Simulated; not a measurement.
# Cr2Te4, PBE: a self-consistent calculation at fixed positions

Program: an electronic-structure code (development build), plane waves with its own PAW datasets. The cell is a known structure type with other elements put in, then strained and with its atoms displaced. It was generated, and needn't be a real material.

## Input

Lengths are in Å, energies in eV and positions fractional. Keys for the starting density, mixing and convergence are left out.

```yaml
crystal:
  lattice:
    - [1.765853, 3.055682, -0.000312]
    - [-1.763539, 3.054346, -0.000232]
    - [-0.000318, -0.001245, 14.000301]
  atoms:
    - { symbol: Cr, position: [0.340568, 0.305495, 0.241979] }
    - { symbol: Cr, position: [0.670926, 0.664241, 0.744245] }
    - { symbol: Te, position: [0.334925, 0.339091, 0.638878] }
    - { symbol: Te, position: [0.692726, 0.68864, 0.128614] }
    - { symbol: Te, position: [0.350614, 0.323318, 0.865494] }
    - { symbol: Te, position: [0.683319, 0.630096, 0.384819] }
kpoints:
  mp_grid: { grid: [6, 6, 2], shift: [0.0, 0.0, 0.5] }
magnetization:
  spin_polarized: false
scf:
  occupations: { method: fermi_dirac }
  lower_state_search: "off"
hamiltonian:
  pseudopotentials: { kind: paw }
  xc: pbe
basis:
  ecutwfc: 420
```

## Result

- Free energy: -34675.0187 eV per cell, -5779.1698 eV per atom (its zero depends on the PAW datasets)
- Energy extrapolated to zero smearing: -34674.9737 eV per cell
- Valence electrons: 92
- k-points at the start of the run: 36
- Spin: not polarised

Electrons near each atom are the smooth valence density's integral over a sphere (radii in Å: Cr 1.40, Te 1.40). The spheres may overlap, only waves up to 11 Å⁻¹ are summed, and the values aren't ionic charges.

| Atom | Electrons |
|---|---|
| Cr 1 | 13.36 |
| Cr 2 | 13.70 |
| Te 3 | 14.30 |
| Te 4 | 14.22 |
| Te 5 | 14.16 |
| Te 6 | 14.01 |

Long-wave Fourier components of the smooth valence density, as its integral over the cell times exp(-iG·r), in electrons:

| h k l | d, Å | Re | Im |
|---|---|---|---|
| 0 0 1 | 14.000 | -0.39 | 2.01 |
| 0 0 2 | 7.000 | -28.7 | -2.22 |
| 0 0 3 | 4.667 | -2.30 | -5.22 |
| 0 0 4 | 3.500 | -20.7 | 8.20 |
| 1 0 0 | 3.057 | -27.5 | 2.11 |
| 0 1 0 | 3.055 | -27.6 | -1.59 |
| 1 1 0 | 3.055 | -30.2 | 1.03 |
| 1 0 -1 | 2.987 | -7.80 | 1.48 |
| 1 0 1 | 2.987 | 7.51 | -3.20 |
| 0 1 -1 | 2.985 | -3.46 | 1.48 |
| 1 1 -1 | 2.985 | 5.10 | 1.14 |
| 0 1 1 | 2.985 | 9.04 | -2.10 |
| 1 1 1 | 2.985 | -9.60 | 4.64 |
| 1 0 -2 | 2.802 | 10.4 | 2.76 |

This state isn't known to be the ground state.
